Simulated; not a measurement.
# Ni4FeSe7, r2SCAN: a self-consistent calculation at fixed positions

Program: an electronic-structure code (development build), plane waves with its own PAW datasets. The cell is a known structure type with other elements put in, then strained and with its atoms displaced. It was generated, and needn't be a real material.

## Input

Lengths are in Å, energies in eV and positions fractional. Keys for the starting density, mixing and convergence are left out.

```yaml
crystal:
  lattice:
    - [0.007482, 3.740942, 0.008574]
    - [6.007566, -1.858439, -0.00359]
    - [2.764542, -0.019207, -10.830602]
  atoms:
    - { symbol: Ni, position: [0.101604, 0.235269, 0.068232] }
    - { symbol: Ni, position: [0.852292, 0.760699, 0.921385] }
    - { symbol: Ni, position: [0.32003, 0.656919, 0.337132] }
    - { symbol: Ni, position: [0.641726, 0.348475, 0.679138] }
    - { symbol: Fe, position: [0.088224, 0.045474, 0.493529] }
    - { symbol: Se, position: [0.923449, 0.943256, 0.299435] }
    - { symbol: Se, position: [0.016372, 0.056488, 0.701678] }
    - { symbol: Se, position: [0.26057, 0.484393, 0.862616] }
    - { symbol: Se, position: [0.767767, 0.482836, 0.139281] }
    - { symbol: Se, position: [0.3303, 0.691025, 0.559169] }
    - { symbol: Se, position: [0.663669, 0.295101, 0.4632] }
    - { symbol: Se, position: [0.482282, 0.995832, 0.008324] }
kpoints:
  mp_grid: { grid: [5, 3, 2], shift: [0.0, 0.0, 0.5] }
magnetization:
  spin_polarized: false
scf:
  occupations: { method: fermi_dirac }
  lower_state_search: "off"
hamiltonian:
  pseudopotentials: { kind: paw }
  xc: r2scan
total_charge: -1
basis:
  ecutwfc: 500
```

## Result

- Free energy: -66203.1319 eV per cell, -5516.9277 eV per atom (its zero depends on the PAW datasets)
- Energy extrapolated to zero smearing: -66202.9325 eV per cell
- Valence electrons: 201
- k-points at the start of the run: 15
- Spin: not polarised

Electrons near each atom are the smooth valence density's integral over a sphere (radii in Å: Ni 1.38, Fe 1.40, Se 1.40). The spheres may overlap, only waves up to 11 Å⁻¹ are summed, and the values aren't ionic charges.

| Atom | Electrons |
|---|---|
| Ni 1 | 17.43 |
| Ni 2 | 17.27 |
| Ni 3 | 17.26 |
| Ni 4 | 17.28 |
| Fe 5 | 15.86 |
| Se 6 | 15.02 |
| Se 7 | 15.07 |
| Se 8 | 14.90 |
| Se 9 | 14.90 |
| Se 10 | 14.91 |
| Se 11 | 15.11 |
| Se 12 | 14.98 |

Long-wave Fourier components of the smooth valence density, as its integral over the cell times exp(-iG·r), in electrons:

| h k l | d, Å | Re | Im |
|---|---|---|---|
| 0 0 1 | 10.831 | -4.15 | 2.42 |
| 0 1 0 | 5.825 | 1.31 | -6.62 |
| 0 1 1 | 5.758 | 4.43 | -1.50 |
| 0 0 2 | 5.415 | 25.3 | -0.25 |
| 0 1 -1 | 4.671 | -15.7 | 4.47 |
| 0 1 2 | 4.569 | -22.9 | -4.30 |
| 0 0 3 | 3.610 | 17.6 | -4.05 |
| 1 0 0 | 3.567 | 14.7 | -2.77 |
| 1 -1 0 | 3.557 | 17.5 | 1.94 |
| 0 1 -2 | 3.552 | 48.6 | -4.90 |
| 0 1 3 | 3.478 | -25.8 | 4.21 |
| 1 0 1 | 3.462 | 7.67 | 3.36 |
| 1 -1 -1 | 3.462 | 2.12 | -3.47 |
| 1 0 -1 | 3.318 | 8.33 | 12.2 |

This state isn't known to be the ground state.
